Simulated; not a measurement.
# Ni2Zn2Tb, PBE: a self-consistent calculation at fixed positions

Program: an electronic-structure code (development build), plane waves with its own PAW datasets. The cell is disordered. It was generated, and needn't be a real material.

## Input

Lengths are in Å, energies in eV and positions fractional. Keys for the starting density, mixing and convergence are left out.

```yaml
crystal:
  lattice:
    - [3.983027, -0.307709, 0.769895]
    - [-0.19782, 4.08468, 0.199517]
    - [0.043771, 0.390677, 4.055637]
  atoms:
    - { symbol: Ni, position: [0.034591, 0.060007, 0.697814] }
    - { symbol: Ni, position: [0.811891, 0.541591, 0.849891] }
    - { symbol: Zn, position: [0.729478, 0.328781, 0.419386] }
    - { symbol: Zn, position: [0.190505, 0.319351, 0.067125] }
    - { symbol: Tb, position: [0.436333, 0.815615, 0.27475] }
kpoints:
  mp_grid: { grid: [5, 5, 5], shift: [0.5, 0.0, 0.5] }
magnetization:
  spin_polarized: false
scf:
  occupations: { method: fermi_dirac }
  lower_state_search: "off"
hamiltonian:
  pseudopotentials: { kind: paw }
  xc: pbe
basis:
  ecutwfc: 420
```

## Result

- Free energy: -28252.7359 eV per cell, -5650.5472 eV per atom (its zero depends on the PAW datasets)
- Energy extrapolated to zero smearing: -28252.3310 eV per cell
- Valence electrons: 79
- k-points at the start of the run: 63
- Spin: not polarised

Electrons near each atom are the smooth valence density's integral over a sphere (radii in Å: Ni 1.38, Zn 1.40, Tb 1.40). The spheres may overlap, only waves up to 11 Å⁻¹ are summed, and the values aren't ionic charges.

| Atom | Electrons |
|---|---|
| Ni 1 | 18.33 |
| Ni 2 | 18.43 |
| Zn 3 | 12.39 |
| Zn 4 | 12.39 |
| Tb 5 | 17.41 |

Long-wave Fourier components of the smooth valence density, as its integral over the cell times exp(-iG·r), in electrons:

| h k l | d, Å | Re | Im |
|---|---|---|---|
| 0 1 0 | 4.009 | -3.60 | -6.05 |
| 1 0 0 | 3.951 | 10.0 | 5.95 |
| 0 0 1 | 3.941 | 2.24 | 4.31 |
| 1 0 1 | 3.142 | -7.10 | 21.9 |
| 0 1 1 | 3.084 | -6.62 | 1.68 |
| 1 -1 0 | 3.044 | 2.27 | -2.18 |
| 1 1 0 | 2.630 | 2.21 | -29.9 |
| 0 1 -1 | 2.599 | -16.3 | 1.21 |
| 1 0 -1 | 2.535 | 13.5 | -28.6 |
| 1 1 1 | 2.497 | -17.1 | 4.19 |
| 1 -1 1 | 2.450 | 20.8 | 17.8 |
| 1 -1 -1 | 2.370 | -8.14 | -17.5 |
| 0 2 0 | 2.005 | 3.92 | 3.41 |
| 2 0 0 | 1.975 | -3.31 | 2.49 |

This state isn't known to be the ground state.
